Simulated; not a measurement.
# TbSi2Pd2, PBE: a self-consistent calculation at fixed positions

Program: an electronic-structure code (development build), plane waves with its own PAW datasets. The cell is strained, with displaced atoms. It was generated, and needn't be a real material.

## Input

Lengths are in Å, energies in eV and positions fractional. Keys for the starting density, mixing and convergence are left out.

```yaml
crystal:
  lattice:
    - [-0.001725, 4.123908, 0.00029]
    - [4.117199, -0.001725, 0.014678]
    - [2.040209, 2.060746, -4.914901]
  atoms:
    - { symbol: Tb, position: [0.008219, 0.984931, 0.004129] }
    - { symbol: Si, position: [0.359499, 0.404622, 0.244104] }
    - { symbol: Si, position: [0.606526, 0.620364, 0.774092] }
    - { symbol: Pd, position: [0.758455, 0.25912, 0.441479] }
    - { symbol: Pd, position: [0.291901, 0.741278, 0.495906] }
kpoints:
  mp_grid: { grid: [5, 5, 4], shift: [0.5, 0.0, 0.5] }
magnetization:
  spin_polarized: false
scf:
  occupations: { method: fermi_dirac }
  lower_state_search: "off"
hamiltonian:
  pseudopotentials: { kind: paw }
  xc: pbe
basis:
  ecutwfc: 420
```

## Result

- Free energy: -25159.7769 eV per cell, -5031.9554 eV per atom (its zero depends on the PAW datasets)
- Energy extrapolated to zero smearing: -25159.3469 eV per cell
- Valence electrons: 63
- k-points at the start of the run: 50
- Spin: not polarised

Electrons near each atom are the smooth valence density's integral over a sphere (radii in Å: Tb 1.40, Si 1.40, Pd 1.40). The spheres may overlap, only waves up to 11 Å⁻¹ are summed, and the values aren't ionic charges.

| Atom | Electrons |
|---|---|
| Tb 1 | 16.89 |
| Si 2 | 4.09 |
| Si 3 | 3.63 |
| Pd 4 | 17.67 |
| Pd 5 | 17.65 |

Long-wave Fourier components of the smooth valence density, as its integral over the cell times exp(-iG·r), in electrons:

| h k l | d, Å | Re | Im |
|---|---|---|---|
| 0 0 1 | 4.922 | -13.4 | -6.29 |
| 0 1 0 | 3.808 | 9.15 | 1.53 |
| 1 0 0 | 3.804 | 8.17 | -0.54 |
| 1 0 1 | 3.804 | 18.2 | -0.93 |
| 0 1 1 | 3.789 | 7.96 | 0.69 |
| 1 -1 0 | 2.915 | -9.03 | 2.27 |
| 1 1 1 | 2.912 | -8.86 | -0.70 |
| 0 1 -1 | 2.575 | 15.3 | 0.30 |
| 1 0 -1 | 2.568 | 9.62 | 0.33 |
| 1 0 2 | 2.568 | 2.26 | -3.11 |
| 0 1 2 | 2.557 | 16.1 | 2.48 |
| 1 -1 1 | 2.514 | 28.7 | -0.97 |
| 1 1 0 | 2.512 | 29.6 | -2.69 |
| 1 -1 -1 | 2.503 | 28.3 | -8.02 |

This state isn't known to be the ground state.
